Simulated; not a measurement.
# Cu3Sc, r2SCAN: a self-consistent calculation at fixed positions

Program: an electronic-structure code (development build), plane waves with its own PAW datasets. The cell is a known structure type with other elements put in, then strained and with its atoms displaced. It was generated, and needn't be a real material.

## Input

Lengths are in Å, energies in eV and positions fractional. Keys for the starting density, mixing and convergence are left out.

```yaml
crystal:
  lattice:
    - [3.66808, -0.050927, -0.043293]
    - [-0.050927, 3.749726, 0.036416]
    - [-0.043293, 0.036416, 3.845193]
  atoms:
    - { symbol: Cu, position: [0.954548, 0.52414, 0.547328] }
    - { symbol: Cu, position: [0.552229, 0.951728, 0.511804] }
    - { symbol: Cu, position: [0.501748, 0.511244, 0.039513] }
    - { symbol: Sc, position: [0.975844, 0.053255, 0.005619] }
kpoints:
  mp_grid: { grid: [5, 5, 5], shift: [0.0, 0.5, 0.5] }
magnetization:
  spin_polarized: false
scf:
  occupations: { method: fermi_dirac }
  lower_state_search: "off"
hamiltonian:
  pseudopotentials: { kind: paw }
  xc: r2scan
basis:
  ecutwfc: 500
```

## Result

- Free energy: -22033.6569 eV per cell, -5508.4142 eV per atom (its zero depends on the PAW datasets)
- Energy extrapolated to zero smearing: -22033.6176 eV per cell
- Valence electrons: 68
- k-points at the start of the run: 63
- Spin: not polarised

Electrons near each atom are the smooth valence density's integral over a sphere (radii in Å: Cu 1.40, Sc 1.40). The spheres may overlap, only waves up to 11 Å⁻¹ are summed, and the values aren't ionic charges.

| Atom | Electrons |
|---|---|
| Cu 1 | 18.95 |
| Cu 2 | 18.97 |
| Cu 3 | 18.86 |
| Sc 4 | 9.89 |

Long-wave Fourier components of the smooth valence density, as its integral over the cell times exp(-iG·r), in electrons:

| h k l | d, Å | Re | Im |
|---|---|---|---|
| 0 0 1 | 3.844 | -8.19 | 1.69 |
| 0 1 0 | 3.748 | -9.34 | 5.82 |
| 1 0 0 | 3.666 | -8.31 | 10.9 |
| 0 1 1 | 2.709 | -8.85 | -6.91 |
| 1 0 -1 | 2.684 | -6.00 | -13.3 |
| 0 1 -1 | 2.659 | -7.29 | -7.12 |
| 1 -1 0 | 2.657 | -4.82 | 5.75 |
| 1 0 1 | 2.623 | -8.74 | -1.04 |
| 1 1 0 | 2.586 | -8.04 | -3.50 |
| 1 -1 -1 | 2.217 | 35.1 | 7.72 |
| 1 -1 1 | 2.156 | 36.8 | -6.41 |
| 1 1 -1 | 2.149 | 39.0 | 6.88 |
| 1 1 1 | 2.143 | 39.3 | -8.00 |
| 0 0 2 | 1.922 | 33.5 | -13.3 |

This state isn't known to be the ground state.
